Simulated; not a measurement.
# Ru3B2Ce, PBE: a self-consistent calculation at fixed positions

Program: an electronic-structure code (development build), plane waves with its own PAW datasets. The cell matches entry 1510974 of the Crystallography Open Database, at 1.000 times its volume per atom.

## Input

Lengths are in Å, energies in eV and positions fractional. Keys for the starting density, mixing and convergence are left out.

```yaml
crystal:
  lattice:
    - [5.527, 0.0, 0.0]
    - [-2.7635, 4.78652, 0.0]
    - [0.0, 0.0, 2.991]
  atoms:
    - { symbol: Ru, position: [0.5, 0.0, 0.5], spin: 2.0 }
    - { symbol: Ru, position: [0.5, 0.5, 0.5], spin: -2.0 }
    - { symbol: Ru, position: [0.0, 0.5, 0.5], spin: 2.0 }
    - { symbol: B, position: [0.3333, 0.6667, 0.0] }
    - { symbol: B, position: [0.6666, 0.3333, 0.0] }
    - { symbol: Ce, position: [0.0, 0.0, 0.0], spin: -1.0 }
kpoints:
  mp_grid: { grid: [4, 4, 6], shift: [0.0, 0.0, 0.0] }
magnetization:
  spin_polarized: true
scf:
  occupations: { method: fermi_dirac, width: 0.0583 }
hamiltonian:
  pseudopotentials: { kind: paw }
  xc: pbe
basis:
  ecutwfc: 420
```

## Result

- Free energy: -24526.4785 eV per cell, -4087.7464 eV per atom (its zero depends on the PAW datasets)
- Energy extrapolated to zero smearing: -24526.4521 eV per cell
- Valence electrons: 66
- k-points at the start of the run: 40
- Spin: collinear, with every site's spin moment under 0.01 μB

Electrons near each atom are the smooth valence density's integral over a sphere (radii in Å: Ru 1.40, B 1.15, Ce 1.40). The spheres may overlap, only waves up to 11 Å⁻¹ are summed, and the values aren't ionic charges.

| Atom | Electrons |
|---|---|
| Ru 1 | 15.54 |
| Ru 2 | 15.54 |
| Ru 3 | 15.54 |
| B 4 | 3.19 |
| B 5 | 3.19 |
| Ce 6 | 9.50 |

Long-wave Fourier components of the smooth valence density, as its integral over the cell times exp(-iG·r), in electrons:

| h k l | d, Å | Re | Im |
|---|---|---|---|
| 1 0 0 | 4.787 | -7.18 | 0.00 |
| 1 -1 0 | 4.787 | -7.18 | 0.00 |
| 0 1 0 | 4.787 | -7.18 | 0.00 |
| 0 0 1 | 2.991 | -21.6 | 0.00 |
| 2 -1 0 | 2.764 | -2.79 | 0.00 |
| 1 1 0 | 2.764 | -2.79 | 0.00 |
| 1 -2 0 | 2.764 | -2.79 | 0.00 |
| 1 0 1 | 2.537 | 10.3 | 0.00 |
| 1 0 -1 | 2.537 | 10.3 | 0.00 |
| 1 -1 1 | 2.537 | 10.3 | 0.00 |
| 1 -1 -1 | 2.537 | 10.3 | 0.00 |
| 0 1 1 | 2.537 | 10.3 | 0.00 |
| 0 1 -1 | 2.537 | 10.3 | 0.00 |
| 2 0 0 | 2.393 | 24.3 | 0.00 |

This state isn't known to be the ground state. An open f shell has many self-consistent states, and a run often ends in a higher one.
